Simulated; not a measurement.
# Ge4Pd4Sm4, a composed functional: a self-consistent calculation at fixed positions

Program: an electronic-structure code (development build), plane waves with its own PAW datasets. The cell is a known structure type with other elements put in, then strained and with its atoms displaced. It was generated, and needn't be a real material.

## Input

Lengths are in Å, energies in eV and positions fractional. Keys for the starting density, mixing and convergence are left out.

```yaml
crystal:
  lattice:
    - [7.119592, 0.102541, 0.003626]
    - [0.064898, 4.163767, -0.063227]
    - [0.003932, -0.108357, 7.454825]
  atoms:
    - { symbol: Ge, position: [0.278609, 0.246434, 0.451589] }
    - { symbol: Ge, position: [0.176668, 0.796281, 0.899532] }
    - { symbol: Ge, position: [0.794813, 0.280866, 0.082097] }
    - { symbol: Ge, position: [0.704828, 0.746394, 0.565003] }
    - { symbol: Pd, position: [0.156974, 0.258612, 0.027861] }
    - { symbol: Pd, position: [0.334766, 0.806785, 0.557299] }
    - { symbol: Pd, position: [0.688388, 0.252823, 0.383634] }
    - { symbol: Pd, position: [0.792372, 0.768755, 0.921866] }
    - { symbol: Sm, position: [0.01638, 0.27139, 0.680445] }
    - { symbol: Sm, position: [0.521566, 0.755257, 0.220047] }
    - { symbol: Sm, position: [0.495056, 0.301492, 0.83381] }
    - { symbol: Sm, position: [0.027087, 0.736798, 0.280111] }
kpoints:
  mp_grid: { grid: [3, 4, 3], shift: [0.5, 0.0, 0.0] }
magnetization:
  spin_polarized: false
scf:
  occupations: { method: fermi_dirac }
  lower_state_search: "off"
hamiltonian:
  pseudopotentials: { kind: paw }
  xc: { exchange: { b88: 0.33, slater: 0.67 }, correlation: pbesol }
basis:
  ecutwfc: 420
```

## Result

- Free energy: -76714.7493 eV per cell, -6392.8958 eV per atom (its zero depends on the PAW datasets)
- Energy extrapolated to zero smearing: -76713.2959 eV per cell
- Valence electrons: 192
- k-points at the start of the run: 19
- Spin: not polarised

Electrons near each atom are the smooth valence density's integral over a sphere (radii in Å: Ge 1.40, Pd 1.40, Sm 1.40). The spheres may overlap, only waves up to 11 Å⁻¹ are summed, and the values aren't ionic charges.

| Atom | Electrons |
|---|---|
| Ge 1 | 13.83 |
| Ge 2 | 13.60 |
| Ge 3 | 13.53 |
| Ge 4 | 13.20 |
| Pd 5 | 17.83 |
| Pd 6 | 17.87 |
| Pd 7 | 17.63 |
| Pd 8 | 17.55 |
| Sm 9 | 13.94 |
| Sm 10 | 13.92 |
| Sm 11 | 13.81 |
| Sm 12 | 13.84 |

Long-wave Fourier components of the smooth valence density, as its integral over the cell times exp(-iG·r), in electrons:

| h k l | d, Å | Re | Im |
|---|---|---|---|
| 0 0 1 | 7.452 | 1.67 | -0.51 |
| 1 0 0 | 7.117 | 2.14 | 1.41 |
| 1 0 1 | 5.151 | 29.8 | 8.37 |
| 1 0 -1 | 5.143 | 9.67 | 2.49 |
| 0 1 0 | 4.161 | 1.04 | -0.64 |
| 0 0 2 | 3.726 | 25.5 | 11.5 |
| 0 1 -1 | 3.680 | -0.95 | -6.05 |
| 1 1 0 | 3.640 | -4.12 | -12.0 |
| 0 1 1 | 3.588 | -6.57 | -2.44 |
| 2 0 0 | 3.559 | -27.4 | -15.5 |
| 1 -1 0 | 3.546 | 2.63 | -1.82 |
| 1 1 -1 | 3.304 | -2.45 | 14.1 |
| 1 0 2 | 3.303 | -0.45 | -13.9 |
| 1 0 -2 | 3.299 | 2.64 | -2.37 |

This state isn't known to be the ground state.
